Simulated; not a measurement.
# Ta2Te6Fe2, revPBE: a self-consistent calculation at fixed positions

Program: an electronic-structure code (development build), plane waves with its own PAW datasets. The cell is disordered. It was generated, and needn't be a real material.

## Input

Lengths are in Å, energies in eV and positions fractional. Keys for the starting density, mixing and convergence are left out.

```yaml
crystal:
  lattice:
    - [6.791616, 0.43772, -0.491768]
    - [0.894351, 7.689306, -0.101114]
    - [0.311174, 0.115518, 5.538571]
  atoms:
    - { symbol: Ta, position: [0.887855, 0.178034, 0.990909] }
    - { symbol: Ta, position: [0.142835, 0.989408, 0.499401] }
    - { symbol: Te, position: [0.515514, 0.503582, 0.008934] }
    - { symbol: Te, position: [0.682882, 0.83615, 0.085385] }
    - { symbol: Te, position: [0.262412, 0.365367, 0.62845] }
    - { symbol: Te, position: [0.134612, 0.774064, 0.003429] }
    - { symbol: Te, position: [0.912071, 0.657239, 0.519764] }
    - { symbol: Te, position: [0.692441, 0.344782, 0.484105] }
    - { symbol: Fe, position: [0.609629, 0.983713, 0.583787] }
    - { symbol: Fe, position: [0.373844, 0.163506, 0.088782] }
kpoints:
  mp_grid: { grid: [3, 3, 3], shift: [0.5, 0.0, 0.0] }
magnetization:
  spin_polarized: false
scf:
  occupations: { method: fermi_dirac }
  lower_state_search: "off"
hamiltonian:
  pseudopotentials: { kind: paw }
  xc: revpbe
basis:
  ecutwfc: 420
```

## Result

- Free energy: -70757.2940 eV per cell, -7075.7294 eV per atom (its zero depends on the PAW datasets)
- Energy extrapolated to zero smearing: -70757.0160 eV per cell
- Valence electrons: 154
- k-points at the start of the run: 14
- Spin: not polarised

Electrons near each atom are the smooth valence density's integral over a sphere (radii in Å: Ta 1.40, Te 1.40, Fe 1.40). The spheres may overlap, only waves up to 11 Å⁻¹ are summed, and the values aren't ionic charges.

| Atom | Electrons |
|---|---|
| Ta 1 | 10.63 |
| Ta 2 | 10.61 |
| Te 3 | 14.05 |
| Te 4 | 13.97 |
| Te 5 | 13.95 |
| Te 6 | 13.97 |
| Te 7 | 14.03 |
| Te 8 | 13.97 |
| Fe 9 | 15.02 |
| Fe 10 | 14.99 |

Long-wave Fourier components of the smooth valence density, as the integral over the cell of the density times exp(-iG·r), in electrons:

| h k l | d, Å | Re | Im |
|---|---|---|---|
| 0 1 0 | 7.615 | 8.74 | -4.59 |
| 1 0 0 | 6.711 | -11.0 | 7.58 |
| 1 1 0 | 5.555 | -6.67 | 18.8 |
| 0 0 1 | 5.547 | 2.13 | 2.26 |
| 1 -1 0 | 4.638 | 10.7 | -17.5 |
| 0 1 1 | 4.520 | 6.86 | 2.45 |
| 0 1 -1 | 4.448 | -0.24 | 12.9 |
| 1 0 -1 | 4.313 | -15.9 | -14.4 |
| 1 0 1 | 4.239 | -6.59 | -6.18 |
| 1 1 -1 | 3.929 | 24.4 | -1.14 |
| 1 1 1 | 3.921 | 8.65 | -4.08 |
| 0 2 0 | 3.807 | -4.92 | 9.63 |
| 1 2 0 | 3.601 | -26.2 | -10.1 |
| 1 -1 -1 | 3.598 | 24.8 | 12.2 |

This state isn't known to be the ground state. Spin polarisation was switched off, and a magnetic state may lie much lower.
